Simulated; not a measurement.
# GdCuGa3, a composed functional: a self-consistent calculation at fixed positions

Program: an electronic-structure code (development build), plane waves with its own PAW datasets. The cell is strained, with displaced atoms. It was generated, and needn't be a real material.

## Input

Lengths are in Å, energies in eV and positions fractional. Keys for the starting density, mixing and convergence are left out.

```yaml
crystal:
  lattice:
    - [0.045197, 4.176389, 0.012774]
    - [3.968, 0.045197, 0.04121]
    - [1.953909, 2.094461, -4.97237]
  atoms:
    - { symbol: Gd, position: [0.063554, 0.051546, 0.8267] }
    - { symbol: Cu, position: [0.403736, 0.4118, 0.055042] }
    - { symbol: Ga, position: [0.781942, 0.414739, 0.320317] }
    - { symbol: Ga, position: [0.373155, 0.856829, 0.308103] }
    - { symbol: Ga, position: [0.811074, 0.759934, 0.502706] }
kpoints:
  mp_grid: { grid: [5, 5, 4], shift: [0.0, 0.5, 0.5] }
magnetization:
  spin_polarized: false
scf:
  occupations: { method: gaussian, width: 0.105 }
  lower_state_search: "off"
hamiltonian:
  pseudopotentials: { kind: paw }
  xc: { exchange: pbe, correlation: lyp }
basis:
  ecutwfc: 420
```

## Result

- Free energy: -27290.7409 eV per cell, -5458.1482 eV per atom (its zero depends on the PAW datasets)
- Energy extrapolated to zero smearing: -27290.7202 eV per cell
- Valence electrons: 76
- k-points at the start of the run: 50
- Spin: not polarised

Electrons near each atom are the smooth valence density's integral over a sphere (radii in Å: Gd 1.40, Cu 1.40, Ga 1.40). The spheres may overlap, only waves up to 11 Å⁻¹ are summed, and the values aren't ionic charges.

| Atom | Electrons |
|---|---|
| Gd 1 | 15.90 |
| Cu 2 | 18.83 |
| Ga 3 | 12.77 |
| Ga 4 | 12.70 |
| Ga 5 | 12.86 |

Long-wave Fourier components of the smooth valence density, as its integral over the cell times exp(-iG·r), in electrons:

| h k l | d, Å | Re | Im |
|---|---|---|---|
| 0 0 1 | 4.998 | 2.84 | -13.4 |
| 1 0 0 | 3.861 | -2.82 | -1.76 |
| 1 0 1 | 3.845 | -5.88 | -2.39 |
| 0 1 0 | 3.714 | -3.58 | 0.62 |
| 0 1 1 | 3.661 | -3.27 | -3.49 |
| 1 1 1 | 2.908 | 9.75 | 13.2 |
| 1 -1 0 | 2.845 | 17.8 | -8.55 |
| 1 0 -1 | 2.612 | -10.6 | -33.5 |
| 1 0 2 | 2.597 | -11.0 | 14.5 |
| 0 1 -1 | 2.578 | -8.35 | -30.1 |
| 1 1 0 | 2.535 | 8.32 | -6.06 |
| 0 1 2 | 2.526 | -15.3 | 14.4 |
| 0 0 2 | 2.499 | 2.15 | 10.2 |
| 1 1 2 | 2.493 | 14.5 | 32.1 |

This state isn't known to be the ground state.
